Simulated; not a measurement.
# Rb2Zr2Bi2Se6, r2SCAN: a self-consistent calculation at fixed positions

Program: an electronic-structure code (development build), plane waves with its own PAW datasets. The cell is a known structure type with other elements put in, at an estimated volume. It was generated, and needn't be a real material.

## Input

Lengths are in Å, energies in eV and positions fractional. Keys for the starting density, mixing and convergence are left out.

```yaml
crystal:
  lattice:
    - [4.068433, 0.0, 0.0]
    - [2.034217, -8.256219, 0.0]
    - [0.0, 0.0, -10.647974]
  atoms:
    - { symbol: Rb, position: [0.74457, 0.51086, 0.75] }
    - { symbol: Rb, position: [0.25543, 0.48914, 0.25] }
    - { symbol: Zr, position: [0.0, 0.0, 0.0] }
    - { symbol: Zr, position: [0.0, 0.0, 0.5] }
    - { symbol: Bi, position: [0.46521, 0.06958, 0.75] }
    - { symbol: Bi, position: [0.53479, 0.93042, 0.25] }
    - { symbol: Se, position: [0.38538, 0.22924, 0.9511] }
    - { symbol: Se, position: [0.61462, 0.77076, 0.4511] }
    - { symbol: Se, position: [0.61462, 0.77076, 0.0489] }
    - { symbol: Se, position: [0.38538, 0.22924, 0.5489] }
    - { symbol: Se, position: [0.05833, 0.88334, 0.75] }
    - { symbol: Se, position: [0.94167, 0.11666, 0.25] }
kpoints:
  mp_grid: { grid: [5, 2, 2], shift: [0.0, 0.5, 0.5] }
magnetization:
  spin_polarized: false
scf:
  occupations: { method: fermi_dirac }
  lower_state_search: "off"
hamiltonian:
  pseudopotentials: { kind: paw }
  xc: r2scan
basis:
  ecutwfc: 500
```

## Result

- Free energy: -72642.1980 eV per cell, -6053.5165 eV per atom (its zero depends on the PAW datasets)
- Energy extrapolated to zero smearing: -72642.0465 eV per cell
- Valence electrons: 168
- k-points at the start of the run: 5
- Spin: not polarised

Electrons near each atom are the smooth valence density's integral over a sphere (radii in Å: Rb 1.40, Zr 1.40, Bi 1.40, Se 1.40). The spheres may overlap, only waves up to 11 Å⁻¹ are summed, and the values aren't ionic charges.

| Atom | Electrons |
|---|---|
| Rb 1 | 7.45 |
| Rb 2 | 7.45 |
| Zr 3 | 9.93 |
| Zr 4 | 9.93 |
| Bi 5 | 13.12 |
| Bi 6 | 13.12 |
| Se 7 | 15.20 |
| Se 8 | 15.20 |
| Se 9 | 15.20 |
| Se 10 | 15.20 |
| Se 11 | 15.30 |
| Se 12 | 15.30 |

Long-wave Fourier components of the smooth valence density, as its integral over the cell times exp(-iG·r), in electrons:

| h k l | d, Å | Re | Im |
|---|---|---|---|
| 0 1 0 | 8.256 | 60.5 | 0.00 |
| 0 1 1 | 6.525 | 7.74 | 0.00 |
| 0 1 -1 | 6.525 | -7.74 | 0.00 |
| 0 0 2 | 5.324 | -0.43 | 0.00 |
| 0 1 2 | 4.474 | -5.10 | 0.00 |
| 0 1 -2 | 4.474 | -5.10 | 0.00 |
| 0 2 0 | 4.128 | -7.14 | 0.00 |
| 1 0 0 | 3.950 | -19.2 | 0.00 |
| 1 1 0 | 3.950 | -19.2 | 0.00 |
| 0 2 1 | 3.849 | -4.51 | 0.00 |
| 0 2 -1 | 3.849 | 4.51 | 0.00 |
| 1 0 1 | 3.704 | 12.3 | 0.00 |
| 1 0 -1 | 3.704 | -12.3 | 0.00 |
| 1 1 1 | 3.704 | -12.3 | 0.00 |

This state isn't known to be the ground state.
